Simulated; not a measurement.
# Ta2Zn4, PBE: a self-consistent calculation at fixed positions

Program: an electronic-structure code (development build), plane waves with its own PAW datasets. The cell is a known structure type with other elements put in, at an estimated volume. It was generated, and needn't be a real material.

## Input

Lengths are in Å, energies in eV and positions fractional. Keys for the starting density, mixing and convergence are left out.

```yaml
crystal:
  lattice:
    - [0.0, 3.674097, 3.674097]
    - [3.674097, 0.0, 3.674097]
    - [3.674097, 3.674097, 0.0]
  atoms:
    - { symbol: Ta, position: [0.0, 0.0, 0.0] }
    - { symbol: Ta, position: [0.25, 0.25, 0.25] }
    - { symbol: Zn, position: [0.625, 0.625, 0.625] }
    - { symbol: Zn, position: [0.125, 0.625, 0.625] }
    - { symbol: Zn, position: [0.625, 0.625, 0.125] }
    - { symbol: Zn, position: [0.625, 0.125, 0.625] }
kpoints:
  mp_grid: { grid: [4, 4, 4], shift: [0.0, 0.0, 0.0] }
magnetization:
  spin_polarized: false
scf:
  occupations: { method: fermi_dirac }
  lower_state_search: "off"
hamiltonian:
  pseudopotentials: { kind: paw }
  xc: pbe
basis:
  ecutwfc: 420
```

## Result

- Free energy: -33140.7790 eV per cell, -5523.4632 eV per atom (its zero depends on the PAW datasets)
- Energy extrapolated to zero smearing: -33140.7357 eV per cell
- Valence electrons: 74
- k-points at the start of the run: 8
- Spin: not polarised

Electrons near each atom are the smooth valence density's integral over a sphere (radii in Å: Ta 1.40, Zn 1.40). The spheres may overlap, only waves up to 11 Å⁻¹ are summed, and the values aren't ionic charges.

| Atom | Electrons |
|---|---|
| Ta 1 | 10.91 |
| Ta 2 | 10.91 |
| Zn 3 | 11.48 |
| Zn 4 | 11.48 |
| Zn 5 | 11.48 |
| Zn 6 | 11.48 |

Long-wave Fourier components of the smooth valence density, as its integral over the cell times exp(-iG·r), in electrons:

| h k l | d, Å | Re | Im |
|---|---|---|---|
| 0 0 1 | 4.242 | -4.94 | 4.94 |
| 0 1 0 | 4.242 | -4.94 | 4.94 |
| 1 0 0 | 4.242 | -4.94 | 4.94 |
| 1 1 1 | 4.242 | -4.94 | -4.94 |
| 0 1 -1 | 2.598 | 10.6 | 0.00 |
| 1 0 -1 | 2.598 | 10.6 | 0.00 |
| 1 1 2 | 2.598 | 10.6 | 0.00 |
| 1 2 1 | 2.598 | 10.6 | 0.00 |
| 1 -1 0 | 2.598 | 10.6 | 0.00 |
| 2 1 1 | 2.598 | 10.6 | 0.00 |
| 0 1 2 | 2.216 | 13.9 | 13.9 |
| 0 2 1 | 2.216 | 13.9 | 13.9 |
| 1 0 2 | 2.216 | 13.9 | 13.9 |
| 1 1 -1 | 2.216 | 13.9 | -13.9 |

This state isn't known to be the ground state.
